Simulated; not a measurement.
# Ru2Ge2K, HSE06: a self-consistent calculation at fixed positions

Program: an electronic-structure code (development build), plane waves with its own PAW datasets. The cell is a known structure type with other elements put in, then strained and with its atoms displaced. It was generated, and needn't be a real material.

## Input

Lengths are in Å, energies in eV and positions fractional. Keys for the starting density, mixing and convergence are left out.

```yaml
crystal:
  lattice:
    - [0.038564, 4.461983, -0.009444]
    - [4.459148, 0.038564, 0.039965]
    - [2.202386, 2.261254, -5.232221]
  atoms:
    - { symbol: Ru, position: [0.727636, 0.23419, 0.507094] }
    - { symbol: Ru, position: [0.258909, 0.75574, 0.498595] }
    - { symbol: Ge, position: [0.383542, 0.38312, 0.244247] }
    - { symbol: Ge, position: [0.636273, 0.639368, 0.759416] }
    - { symbol: K, position: [0.984311, 0.978547, 0.003143] }
kpoints:
  mp_grid: { grid: [3, 3, 2], shift: [0, 0, 0] }
magnetization:
  spin_polarized: false
scf:
  occupations: { method: gaussian, width: 0.0794 }
hamiltonian:
  pseudopotentials: { kind: paw }
  xc: hse06
basis:
  ecutwfc: 420
```

## Result

The hybrid ran on the mesh above. Its free energy and density were then corrected to a 5×4×4 mesh, by adding the change that a PBE run showed between the two meshes.

- Free energy: -21890.2908 eV per cell, -4378.0582 eV per atom (its zero depends on the PAW datasets)
- Valence electrons: 69
- k-points at the start of the run: 10
- Spin: not polarised

Electrons near each atom are the smooth valence density's integral over a sphere (radii in Å: Ru 1.40, Ge 1.40, K 1.40). The spheres may overlap, only waves up to 11 Å⁻¹ are summed, and the values aren't ionic charges.

| Atom | Electrons |
|---|---|
| Ru 1 | 14.98 |
| Ru 2 | 14.98 |
| Ge 3 | 13.02 |
| Ge 4 | 13.03 |
| K 5 | 7.92 |

Long-wave Fourier components of the smooth valence density, as its integral over the cell times exp(-iG·r), in electrons:

| h k l | d, Å | Re | Im |
|---|---|---|---|
| 0 0 1 | 5.247 | -18.6 | 0.33 |
| 0 1 0 | 4.130 | -7.53 | 2.00 |
| 1 0 1 | 4.112 | -8.58 | 1.76 |
| 1 0 0 | 4.099 | -11.7 | 1.49 |
| 0 1 1 | 4.077 | -11.5 | 2.09 |
| 1 1 1 | 3.181 | 4.79 | -2.90 |
| 1 -1 0 | 3.127 | 4.92 | -0.23 |
| 0 1 -1 | 2.776 | 15.6 | -0.11 |
| 1 0 2 | 2.759 | 15.4 | -0.71 |
| 1 0 -1 | 2.747 | 19.2 | 0.05 |
| 1 1 0 | 2.732 | 21.2 | 2.43 |
| 0 1 2 | 2.728 | 16.1 | -0.62 |
| 1 1 2 | 2.709 | 23.9 | 1.21 |
| 1 -1 1 | 2.704 | 22.6 | -0.38 |

This state isn't known to be the ground state.
